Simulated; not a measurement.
# CsHg2F3TlN3O6, r2SCAN: a self-consistent calculation at fixed positions

Program: an electronic-structure code (development build), plane waves with its own PAW datasets. The cell is a stack of two films. It was generated, and needn't be a real material.

## Input

Lengths are in Å, energies in eV and positions fractional. Keys for the starting density, mixing and convergence are left out.

```yaml
crystal:
  lattice:
    - [4.954106, -0.00058, -0.002742]
    - [-0.00058, 4.965032, -0.00855]
    - [-0.005624, -0.017535, 10.132452]
  atoms:
    - { symbol: Cs, position: [0.367289, 0.972089, 0.091213] }
    - { symbol: Hg, position: [0.856922, 0.478671, 0.281374] }
    - { symbol: F, position: [0.347835, 0.457489, 0.286532] }
    - { symbol: F, position: [0.859766, 0.967093, 0.280392] }
    - { symbol: F, position: [0.866806, 0.481513, 0.107945] }
    - { symbol: Tl, position: [0.982827, 0.443248, 0.77021] }
    - { symbol: Hg, position: [0.482566, 0.93816, 0.458797] }
    - { symbol: "N", position: [0.453968, 0.434486, 0.464622] }
    - { symbol: "N", position: [0.968432, 0.951511, 0.456478] }
    - { symbol: "N", position: [0.470266, 0.949906, 0.773201] }
    - { symbol: O, position: [0.208184, 0.426983, 0.458507] }
    - { symbol: O, position: [0.738796, 0.473324, 0.459989] }
    - { symbol: O, position: [0.980393, 0.93268, 0.915053] }
    - { symbol: O, position: [0.974417, 0.95294, 0.625544] }
    - { symbol: O, position: [0.490209, 0.241024, 0.766662] }
    - { symbol: O, position: [0.477241, 0.665945, 0.764232] }
kpoints:
  mp_grid: { grid: [4, 4, 2], shift: [0.0, 0.5, 0.0] }
magnetization:
  spin_polarized: false
scf:
  occupations: { method: fermi_dirac }
  lower_state_search: "off"
hamiltonian:
  pseudopotentials: { kind: paw }
  xc: r2scan
basis:
  ecutwfc: 500
```

## Result

- Free energy: -51762.6817 eV per cell, -3235.1676 eV per atom (its zero depends on the PAW datasets)
- Energy extrapolated to zero smearing: -51762.5187 eV per cell
- Valence electrons: 134
- k-points at the start of the run: 16
- Spin: not polarised

Electrons near each atom are the smooth valence density's integral over a sphere (radii in Å: Cs 1.40, Hg 1.40, F 0.96, Tl 1.40, N 1.02, O 0.95). The spheres may overlap, only waves up to 11 Å⁻¹ are summed, and the values aren't ionic charges.

| Atom | Electrons |
|---|---|
| Cs 1 | 6.69 |
| Hg 2 | 19.31 |
| F 3 | 6.75 |
| F 4 | 6.69 |
| F 5 | 6.87 |
| Tl 6 | 11.04 |
| Hg 7 | 18.45 |
| N 8 | 5.63 |
| N 9 | 4.34 |
| N 10 | 4.87 |
| O 11 | 5.93 |
| O 12 | 5.74 |
| O 13 | 5.31 |
| O 14 | 5.36 |
| O 15 | 5.50 |
| O 16 | 5.55 |

Long-wave Fourier components of the smooth valence density, as its integral over the cell times exp(-iG·r), in electrons:

| h k l | d, Å | Re | Im |
|---|---|---|---|
| 0 0 1 | 10.132 | -29.0 | -15.5 |
| 0 0 2 | 5.066 | -13.8 | 22.5 |
| 0 1 0 | 4.965 | -8.75 | 1.28 |
| 1 0 0 | 4.954 | 2.13 | 12.0 |
| 0 1 -1 | 4.465 | -1.27 | -14.7 |
| 1 0 -1 | 4.453 | 1.02 | 5.46 |
| 0 1 1 | 4.452 | -3.53 | 12.3 |
| 1 0 1 | 4.449 | 25.1 | -5.56 |
| 0 1 -2 | 3.552 | 25.0 | 10.1 |
| 1 0 -2 | 3.544 | -12.1 | -5.17 |
| 1 0 2 | 3.540 | -14.0 | -16.1 |
| 0 1 2 | 3.540 | 24.9 | 4.28 |
| 1 -1 0 | 3.507 | -14.4 | -5.67 |
| 1 1 0 | 3.506 | -15.7 | -12.7 |

This state isn't known to be the ground state.
